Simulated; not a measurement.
# Gd2Pd2, HSE06: a self-consistent calculation at fixed positions

Program: an electronic-structure code (development build), plane waves with its own PAW datasets. The cell is strained, with displaced atoms. It was generated, and needn't be a real material.

## Input

Lengths are in Å, energies in eV and positions fractional. Keys for the starting density, mixing and convergence are left out.

```yaml
crystal:
  lattice:
    - [3.713977, -0.048073, 0.081753]
    - [1.924864, -5.338599, 0.05286]
    - [-0.099522, 0.010332, -4.502373]
  atoms:
    - { symbol: Gd, position: [0.140034, 0.705173, 0.792376], spin: 7.0 }
    - { symbol: Gd, position: [0.892859, 0.277108, 0.25605], spin: 7.0 }
    - { symbol: Pd, position: [0.433035, 0.168423, 0.730738], spin: 1.0 }
    - { symbol: Pd, position: [0.561141, 0.814556, 0.25532], spin: 1.0 }
kpoints:
  mp_grid: { grid: [5, 4, 4], shift: [0, 0, 0] }
magnetization:
  spin_polarized: true
scf:
  occupations: { method: fermi_dirac, width: 0.0239 }
hamiltonian:
  pseudopotentials: { kind: paw }
  xc: hse06
basis:
  ecutwfc: 420
```

## Result

- Free energy: -32623.8317 eV per cell, -8155.9579 eV per atom (its zero depends on the PAW datasets)
- Energy extrapolated to zero smearing: -32623.8301 eV per cell
- Valence electrons: 72
- k-points at the start of the run: 42
- Spin: collinear
- Total spin moment of the cell: about 14.8 μB

Electrons near each atom are the smooth valence density's integral over a sphere (radii in Å: Gd 1.40, Pd 1.40). The spheres may overlap, only waves up to 11 Å⁻¹ are summed, and the values aren't ionic charges. The spin moments are the program's own, from other spheres that don't overlap.

| Atom | Electrons | Spin moment, μB |
|---|---|---|
| Gd 1 | 15.71 | 7.09 |
| Gd 2 | 15.70 | 7.10 |
| Pd 3 | 17.45 | -0.03 |
| Pd 4 | 17.46 | -0.03 |

Long-wave Fourier components of the smooth valence density, as its integral over the cell times exp(-iG·r), in electrons:

| h k l | d, Å | Re | Im |
|---|---|---|---|
| 0 1 0 | 5.313 | 7.26 | 0.37 |
| 0 0 1 | 4.499 | 0.78 | -0.57 |
| 1 1 0 | 3.531 | -7.54 | -2.02 |
| 1 0 0 | 3.475 | -7.44 | -2.16 |
| 0 1 -1 | 3.440 | -2.71 | 4.28 |
| 0 1 1 | 3.427 | -0.66 | 4.37 |
| 1 1 -1 | 2.838 | 33.5 | 2.29 |
| 1 0 -1 | 2.805 | -19.1 | -0.40 |
| 1 1 1 | 2.721 | -27.3 | 1.47 |
| 1 0 1 | 2.699 | 23.9 | -3.06 |
| 0 2 0 | 2.657 | -29.4 | -3.22 |
| 1 2 0 | 2.595 | -12.1 | 0.51 |
| 1 -1 0 | 2.530 | -15.7 | 2.38 |
| 0 2 -1 | 2.291 | -21.3 | -2.98 |

This state isn't known to be the ground state.
